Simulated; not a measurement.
# Ca, a composed functional: a self-consistent calculation at fixed positions

Program: an electronic-structure code (development build), plane waves with its own PAW datasets. The system is an isolated atom, molecule or cluster in a periodic box.

## Input

Lengths are in Å, energies in eV and positions fractional. Keys for the starting density, mixing and convergence are left out.

```yaml
crystal:
  lattice:
    - [10.419135, 0.0, 0.0]
    - [0.0, 8.278054, 0.0]
    - [0.0, 0.0, 10.006198]
  atoms:
    - { symbol: Ca, position: [0.422291, 0.96149, 0.832441] }
kpoints:
  mp_grid: { grid: [1, 1, 1], shift: [0.0, 0.0, 0.0] }
magnetization:
  spin_polarized: false
scf:
  occupations: { method: fermi_dirac }
  lower_state_search: "off"
hamiltonian:
  pseudopotentials: { kind: paw }
  xc:
    exchange: { pbe: { weight: 1.0, kappa: 1.208, mu: 0.1909 } }
    correlation: { pbe: { weight: 1.0, beta: 0.0353 } }
basis:
  ecutwfc: 420
```

## Result

- Free energy: -1815.5887 eV per cell, -1815.5887 eV per atom (its zero depends on the PAW datasets)
- Energy extrapolated to zero smearing: -1815.5882 eV per cell
- Valence electrons: 10
- k-points at the start of the run: 1
- Spin: not polarised

Electrons near each atom are the smooth valence density's integral over a sphere (radii in Å: Ca 1.40). The spheres may overlap, only waves up to 11 Å⁻¹ are summed, and the values aren't ionic charges.

| Atom | Electrons |
|---|---|
| Ca 1 | 8.20 |

Long-wave Fourier components of the smooth valence density, as its integral over the cell times exp(-iG·r), in electrons:

| h k l | d, Å | Re | Im |
|---|---|---|---|
| 1 0 0 | 10.419 | -8.14 | -4.32 |
| 0 0 1 | 10.006 | 4.53 | 7.95 |
| 0 1 0 | 8.278 | 8.53 | 2.10 |
| 1 0 1 | 7.217 | -0.25 | -8.53 |
| 1 0 -1 | 7.217 | -7.21 | 4.56 |
| 1 1 0 | 6.481 | -6.14 | -5.49 |
| 1 -1 0 | 6.481 | -7.99 | -2.01 |
| 0 1 1 | 6.378 | 2.23 | 7.88 |
| 0 1 -1 | 6.378 | 5.64 | -5.94 |
| 1 1 1 | 5.440 | 1.63 | -7.56 |
| 1 1 -1 | 5.440 | -7.34 | 2.45 |
| 1 -1 1 | 5.440 | -2.08 | -7.45 |
| 1 -1 -1 | 5.440 | -5.36 | 5.59 |
| 2 0 0 | 5.210 | 4.28 | 6.33 |

This state isn't known to be the ground state.
